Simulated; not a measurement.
# Pb6Lu2Hg2Se4, r2SCAN: a self-consistent calculation at fixed positions

Program: an electronic-structure code (development build), plane waves with its own PAW datasets. The cell is a stack of two films. It was generated, and needn't be a real material.

## Input

Lengths are in Å, energies in eV and positions fractional. Keys for the starting density, mixing and convergence are left out.

```yaml
crystal:
  lattice:
    - [4.761408, -0.059632, 0.080791]
    - [-0.059632, 4.40289, -0.110521]
    - [0.281803, -0.3855, 16.52863]
  atoms:
    - { symbol: Pb, position: [0.860781, 0.019956, 0.223107] }
    - { symbol: Pb, position: [0.863372, 0.015132, 0.532308] }
    - { symbol: Pb, position: [0.369267, 0.003946, 0.075343] }
    - { symbol: Pb, position: [0.36871, 0.016599, 0.381461] }
    - { symbol: Pb, position: [0.880958, 0.526251, 0.074253] }
    - { symbol: Pb, position: [0.872997, 0.515222, 0.379013] }
    - { symbol: Lu, position: [0.362333, 0.528642, 0.228323] }
    - { symbol: Lu, position: [0.367228, 0.514083, 0.533659] }
    - { symbol: Hg, position: [0.099992, 0.089558, 0.661919] }
    - { symbol: Hg, position: [0.601876, 0.581253, 0.848824] }
    - { symbol: Se, position: [0.101329, 0.606076, 0.752505] }
    - { symbol: Se, position: [0.593595, 0.09442, 0.954676] }
    - { symbol: Se, position: [0.596137, 0.080525, 0.753231] }
    - { symbol: Se, position: [0.11352, 0.586759, 0.950719] }
kpoints:
  mp_grid: { grid: [4, 4, 1], shift: [0.5, 0.0, 0.5] }
magnetization:
  spin_polarized: false
scf:
  occupations: { method: gaussian, width: 0.2356 }
  lower_state_search: "off"
hamiltonian:
  pseudopotentials: { kind: paw }
  xc: r2scan
basis:
  ecutwfc: 500
```

## Result

- Free energy: -150576.9386 eV per cell, -10755.4956 eV per atom (its zero depends on the PAW datasets)
- Energy extrapolated to zero smearing: -150576.8336 eV per cell
- Valence electrons: 238
- k-points at the start of the run: 8
- Spin: not polarised

Electrons near each atom are the smooth valence density's integral over a sphere (radii in Å: Pb 1.40, Lu 1.40, Hg 1.40, Se 1.40). The spheres may overlap, only waves up to 11 Å⁻¹ are summed, and the values aren't ionic charges.

| Atom | Electrons |
|---|---|
| Pb 1 | 12.16 |
| Pb 2 | 12.28 |
| Pb 3 | 12.31 |
| Pb 4 | 12.13 |
| Pb 5 | 12.27 |
| Pb 6 | 12.10 |
| Lu 7 | 22.77 |
| Lu 8 | 22.71 |
| Hg 9 | 18.84 |
| Hg 10 | 18.58 |
| Se 11 | 14.98 |
| Se 12 | 15.28 |
| Se 13 | 14.97 |
| Se 14 | 15.24 |

Long-wave Fourier components of the smooth valence density, as its integral over the cell times exp(-iG·r), in electrons:

| h k l | d, Å | Re | Im |
|---|---|---|---|
| 0 0 1 | 16.507 | 4.47 | 12.5 |
| 0 0 2 | 8.254 | -4.41 | -1.27 |
| 0 0 3 | 5.502 | -6.24 | 9.79 |
| 1 0 0 | 4.758 | -14.2 | -17.5 |
| 1 0 1 | 4.613 | -14.1 | 20.6 |
| 1 0 -1 | 4.532 | -3.47 | 10.4 |
| 0 1 0 | 4.398 | -19.5 | 4.98 |
| 0 1 -1 | 4.301 | -8.20 | 0.42 |
| 0 1 1 | 4.200 | -4.25 | 17.6 |
| 1 0 2 | 4.183 | -22.9 | -17.9 |
| 0 0 4 | 4.127 | 33.2 | 3.49 |
| 1 0 -2 | 4.064 | 18.6 | 19.6 |
| 0 1 -2 | 3.961 | 10.4 | 16.3 |
| 0 1 2 | 3.807 | -13.5 | -19.6 |

This state isn't known to be the ground state.
